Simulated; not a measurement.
# K2PdO2Ga, PBE with spin-orbit coupling: a self-consistent calculation at fixed positions

Program: an electronic-structure code (development build), plane waves with its own PAW datasets. The cell is a crystal's, with a point defect. It was generated, and needn't be a real material.

## Input

Lengths are in Å, energies in eV and positions fractional. Keys for the starting density, mixing and convergence are left out.

```yaml
crystal:
  lattice:
    - [0.027425, 4.506454, 0.242878]
    - [4.213173, 0.027425, 0.013428]
    - [2.098492, 1.872515, -6.911821]
  atoms:
    - { symbol: K, position: [0.656894, 0.689367, 0.667021] }
    - { symbol: K, position: [0.319975, 0.355434, 0.312271] }
    - { symbol: Pd, position: [0.976408, 0.983425, 0.002256], spin: 1, spin_axis: [0.28122, 0.25094, -0.92625] }
    - { symbol: O, position: [0.912854, 0.872849, 0.260567] }
    - { symbol: O, position: [0.106407, 0.103182, 0.730114] }
    - { symbol: Ga, position: [0.476101, 0.049919, 0.05371] }
kpoints:
  mp_grid: { grid: [4, 5, 3], shift: [0.5, 0.0, 0.0] }
magnetization:
  noncollinear: true
  spin_orbit: true
scf:
  occupations: { method: fermi_dirac }
hamiltonian:
  pseudopotentials: { kind: paw_fr }
  xc: pbe
basis:
  ecutwfc: 420
```

## Result

- Free energy: -14965.9161 eV per cell, -2494.3194 eV per atom (its zero depends on the PAW datasets)
- Energy extrapolated to zero smearing: -14965.8550 eV per cell
- Valence electrons: 61
- k-points at the start of the run: 60
- Spin: spinor wavefunctions
- Total spin moment of the cell: about (0.5, 0.0, 0.0) μB

Electrons near each atom are the smooth valence density's integral over a sphere (radii in Å: K 1.40, Pd 1.40, O 0.95, Ga 1.40). The spheres may overlap, only waves up to 11 Å⁻¹ are summed, and the values aren't ionic charges. The spin moments are the program's own, under a smooth weight round each atom that overlaps its neighbours', so an atom can show some of a neighbour's spin and they needn't add up to the total.

| Atom | Electrons | Spin moment (x, y, z), μB |
|---|---|---|
| K 1 | 7.82 | 0.00, 0.00, 0.00 |
| K 2 | 7.91 | 0.00, 0.00, 0.00 |
| Pd 3 | 18.02 | 0.19, -0.01, -0.01 |
| O 4 | 5.62 | 0.14, -0.01, 0.00 |
| O 5 | 5.54 | 0.19, -0.01, -0.01 |
| Ga 6 | 12.15 | 0.00, 0.00, 0.00 |

Long-wave Fourier components of the smooth valence density, as its integral over the cell times exp(-iG·r), in electrons:

| h k l | d, Å | Re | Im |
|---|---|---|---|
| 0 0 1 | 7.008 | 19.8 | -4.59 |
| 1 0 0 | 4.415 | 6.32 | -0.44 |
| 1 0 1 | 4.143 | 1.76 | 2.69 |
| 0 1 0 | 4.040 | 25.3 | -0.30 |
| 0 1 1 | 4.029 | 21.1 | -3.86 |
| 0 0 2 | 3.504 | 3.93 | -8.01 |
| 1 0 -1 | 3.429 | 8.83 | -1.76 |
| 0 1 -1 | 3.137 | 24.5 | -0.86 |
| 0 1 2 | 3.121 | 19.3 | -8.03 |
| 1 1 1 | 3.090 | 22.4 | 7.54 |
| 1 0 2 | 3.072 | 5.36 | 8.14 |
| 1 -1 0 | 3.053 | 22.5 | -2.59 |
| 1 1 0 | 2.914 | -0.90 | 4.65 |
| 1 -1 -1 | 2.874 | 0.78 | -6.31 |

This state isn't known to be the ground state.
